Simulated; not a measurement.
# SnSe4CuHg, PBE: a self-consistent calculation at fixed positions

Program: an electronic-structure code (development build), plane waves with its own PAW datasets. The cell is a crystal's, with a point defect. It was generated, and needn't be a real material.

## Input

Lengths are in Å, energies in eV and positions fractional. Keys for the starting density, mixing and convergence are left out.

```yaml
crystal:
  lattice:
    - [-0.045228, 5.859017, -0.010171]
    - [5.912199, -0.045228, -0.001296]
    - [2.934755, 2.916857, -5.660837]
  atoms:
    - { symbol: Sn, position: [0.457206, 0.523422, 0.985304] }
    - { symbol: Se, position: [0.420699, 0.406293, 0.719305] }
    - { symbol: Se, position: [0.604959, 0.167881, 0.227656] }
    - { symbol: Se, position: [0.919244, 0.868236, 0.696294] }
    - { symbol: Se, position: [0.163684, 0.62913, 0.275899] }
    - { symbol: Cu, position: [0.335777, 0.733256, 0.442061] }
    - { symbol: Hg, position: [0.979957, 0.991076, 0.043267] }
kpoints:
  mp_grid: { grid: [4, 4, 3], shift: [0.5, 0.0, 0.0] }
magnetization:
  spin_polarized: false
scf:
  occupations: { method: fermi_dirac, width: 0.0168 }
  lower_state_search: "off"
hamiltonian:
  pseudopotentials: { kind: paw }
  xc: pbe
basis:
  ecutwfc: 420
```

## Result

- Free energy: -48338.8184 eV per cell, -6905.5455 eV per atom (its zero depends on the PAW datasets)
- Energy extrapolated to zero smearing: -48338.8156 eV per cell
- Valence electrons: 117
- k-points at the start of the run: 24
- Spin: not polarised

Electrons near each atom are the smooth valence density's integral over a sphere (radii in Å: Sn 1.40, Se 1.40, Cu 1.40, Hg 1.40). The spheres may overlap, only waves up to 11 Å⁻¹ are summed, and the values aren't ionic charges.

| Atom | Electrons |
|---|---|
| Sn 1 | 12.49 |
| Se 2 | 15.13 |
| Se 3 | 15.07 |
| Se 4 | 14.80 |
| Se 5 | 15.35 |
| Cu 6 | 18.86 |
| Hg 7 | 18.54 |

Long-wave Fourier components of the smooth valence density, as its integral over the cell times exp(-iG·r), in electrons:

| h k l | d, Å | Re | Im |
|---|---|---|---|
| 0 0 1 | 5.655 | 4.10 | -10.4 |
| 0 1 1 | 5.240 | 10.5 | -23.3 |
| 0 1 0 | 5.238 | -0.96 | 20.1 |
| 1 0 1 | 5.210 | 1.56 | 15.9 |
| 1 0 0 | 5.195 | -6.78 | -18.7 |
| 1 -1 0 | 4.194 | 12.1 | 7.56 |
| 1 1 1 | 4.130 | 8.11 | -1.13 |
| 1 -1 1 | 3.372 | 32.7 | 41.5 |
| 1 -1 -1 | 3.365 | 21.3 | -48.9 |
| 1 1 2 | 3.340 | 34.4 | -40.9 |
| 1 1 0 | 3.331 | 48.6 | 41.3 |
| 0 1 2 | 3.179 | -5.57 | -0.77 |
| 0 1 -1 | 3.178 | 4.93 | -12.4 |
| 1 0 2 | 3.175 | 18.1 | -18.4 |

This state isn't known to be the ground state.
